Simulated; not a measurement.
# WSr2O5CRh, a composed functional: a self-consistent calculation at fixed positions

Program: an electronic-structure code (development build), plane waves with its own PAW datasets. The cell is a crystal's, with a point defect. It was generated, and needn't be a real material.

## Input

Lengths are in Å, energies in eV and positions fractional. Keys for the starting density, mixing and convergence are left out.

```yaml
crystal:
  lattice:
    - [-0.01764, 4.089319, 4.005778]
    - [3.97149, 0.050046, 3.938092]
    - [4.05766, 4.107804, -0.036124]
  atoms:
    - { symbol: W, position: [0.963696, 0.01352, 0.022762] }
    - { symbol: Sr, position: [0.219544, 0.276666, 0.274728] }
    - { symbol: Sr, position: [0.760851, 0.774743, 0.739748] }
    - { symbol: O, position: [0.732945, 0.248861, 0.235926] }
    - { symbol: O, position: [0.260929, 0.705072, 0.227764] }
    - { symbol: O, position: [0.217233, 0.751618, 0.812466] }
    - { symbol: C, position: [0.718958, 0.222985, 0.783174] }
    - { symbol: O, position: [0.272219, 0.241939, 0.761303] }
    - { symbol: O, position: [0.788837, 0.751627, 0.188384] }
    - { symbol: Rh, position: [0.473482, 0.54171, 0.504405] }
kpoints:
  mp_grid: { grid: [4, 4, 4], shift: [0.5, 0.0, 0.0] }
magnetization:
  spin_polarized: false
scf:
  occupations: { method: fermi_dirac }
  lower_state_search: "off"
hamiltonian:
  pseudopotentials: { kind: paw }
  xc: { exchange: rpbe, correlation: vwn5 }
total_charge: -1
basis:
  ecutwfc: 420
```

## Result

- Free energy: -27266.1094 eV per cell, -2726.6109 eV per atom (its zero depends on the PAW datasets)
- Energy extrapolated to zero smearing: -27266.0565 eV per cell
- Valence electrons: 86
- k-points at the start of the run: 32
- Spin: not polarised

Electrons near each atom are the smooth valence density's integral over a sphere (radii in Å: W 1.40, Sr 1.40, O 0.95, C 1.06, Rh 1.40). The spheres may overlap, only waves up to 11 Å⁻¹ are summed, and the values aren't ionic charges.

| Atom | Electrons |
|---|---|
| W 1 | 13.84 |
| Sr 2 | 8.14 |
| Sr 3 | 8.13 |
| O 4 | 5.86 |
| O 5 | 5.79 |
| O 6 | 5.83 |
| C 7 | 3.89 |
| O 8 | 5.74 |
| O 9 | 5.94 |
| Rh 10 | 16.48 |

Long-wave Fourier components of the smooth valence density, as its integral over the cell times exp(-iG·r), in electrons:

| h k l | d, Å | Re | Im |
|---|---|---|---|
| 0 0 1 | 4.706 | 1.39 | -2.88 |
| 1 0 0 | 4.678 | -1.74 | -1.98 |
| 1 1 1 | 4.649 | -1.61 | 0.12 |
| 0 1 0 | 4.573 | -3.70 | 4.48 |
| 1 0 1 | 4.073 | 21.7 | 1.83 |
| 0 1 1 | 4.022 | 17.5 | 2.14 |
| 1 1 0 | 3.989 | 18.0 | 6.91 |
| 1 1 2 | 2.887 | 19.7 | -3.77 |
| 1 0 -1 | 2.870 | 15.5 | 5.76 |
| 2 1 1 | 2.861 | 19.0 | 2.44 |
| 0 1 -1 | 2.838 | 18.7 | -2.14 |
| 1 -1 0 | 2.838 | 17.4 | 6.57 |
| 1 2 1 | 2.796 | 12.6 | -3.76 |
| 1 0 2 | 2.461 | 2.33 | 0.59 |

This state isn't known to be the ground state.
